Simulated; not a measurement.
# Sr4Pd4F2, BLYP: a self-consistent calculation at fixed positions

Program: an electronic-structure code (development build), plane waves with its own PAW datasets. The cell is a known structure type with other elements put in, then strained and with its atoms displaced. It was generated, and needn't be a real material.

## Input

Lengths are in Å, energies in eV and positions fractional. Keys for the starting density, mixing and convergence are left out.

```yaml
crystal:
  lattice:
    - [-5.112481, 0.011988, 2.98301]
    - [5.10506, -0.005877, 2.970221]
    - [-0.017076, 7.649976, 2.984493]
  atoms:
    - { symbol: Sr, position: [0.292921, 0.644592, 0.141991] }
    - { symbol: Sr, position: [0.768074, 0.341321, 0.90153] }
    - { symbol: Sr, position: [0.44226, 0.603559, 0.578789] }
    - { symbol: Sr, position: [0.187353, 0.991015, 0.412225] }
    - { symbol: Pd, position: [0.676739, 0.036209, 0.249653] }
    - { symbol: Pd, position: [0.303178, 0.992389, 0.810704] }
    - { symbol: Pd, position: [0.831449, 0.993705, 0.780575] }
    - { symbol: Pd, position: [0.707479, 0.523821, 0.250752] }
    - { symbol: F, position: [0.007549, 0.963932, 0.055245] }
    - { symbol: F, position: [0.718477, 0.236533, 0.502071] }
kpoints:
  mp_grid: { grid: [4, 4, 3], shift: [0.5, 0.5, 0.5] }
magnetization:
  spin_polarized: false
scf:
  occupations: { method: fermi_dirac }
  lower_state_search: "off"
hamiltonian:
  pseudopotentials: { kind: paw }
  xc: blyp
basis:
  ecutwfc: 420
```

## Result

- Free energy: -43800.9273 eV per cell, -4380.0927 eV per atom (its zero depends on the PAW datasets)
- Energy extrapolated to zero smearing: -43800.8470 eV per cell
- Valence electrons: 126
- k-points at the start of the run: 24
- Spin: not polarised

Electrons near each atom are the smooth valence density's integral over a sphere (radii in Å: Sr 1.40, Pd 1.40, F 0.96). The spheres may overlap, only waves up to 11 Å⁻¹ are summed, and the values aren't ionic charges.

| Atom | Electrons |
|---|---|
| Sr 1 | 8.14 |
| Sr 2 | 8.21 |
| Sr 3 | 8.08 |
| Sr 4 | 8.12 |
| Pd 5 | 17.37 |
| Pd 6 | 17.19 |
| Pd 7 | 17.24 |
| Pd 8 | 17.26 |
| F 9 | 6.63 |
| F 10 | 6.61 |

Long-wave Fourier components of the smooth valence density, as its integral over the cell times exp(-iG·r), in electrons:

| h k l | d, Å | Re | Im |
|---|---|---|---|
| 0 0 1 | 7.647 | 6.58 | -5.80 |
| 1 -1 0 | 5.109 | -6.10 | -3.91 |
| 1 0 1 | 4.885 | 26.7 | 8.53 |
| 1 0 0 | 4.875 | -8.36 | 24.6 |
| 0 1 1 | 4.871 | 11.2 | 24.8 |
| 0 1 0 | 4.871 | 30.4 | -0.55 |
| 1 -1 1 | 4.255 | -3.06 | 1.58 |
| 1 -1 -1 | 4.241 | 1.73 | -5.93 |
| 0 0 2 | 3.823 | -32.9 | 10.8 |
| 1 0 2 | 3.629 | 5.34 | -17.3 |
| 0 1 2 | 3.619 | -5.71 | 14.0 |
| 0 1 -1 | 3.619 | 3.84 | -16.3 |
| 1 0 -1 | 3.616 | -6.84 | -9.20 |
| 1 -1 2 | 3.066 | 16.2 | -8.73 |

This state isn't known to be the ground state.
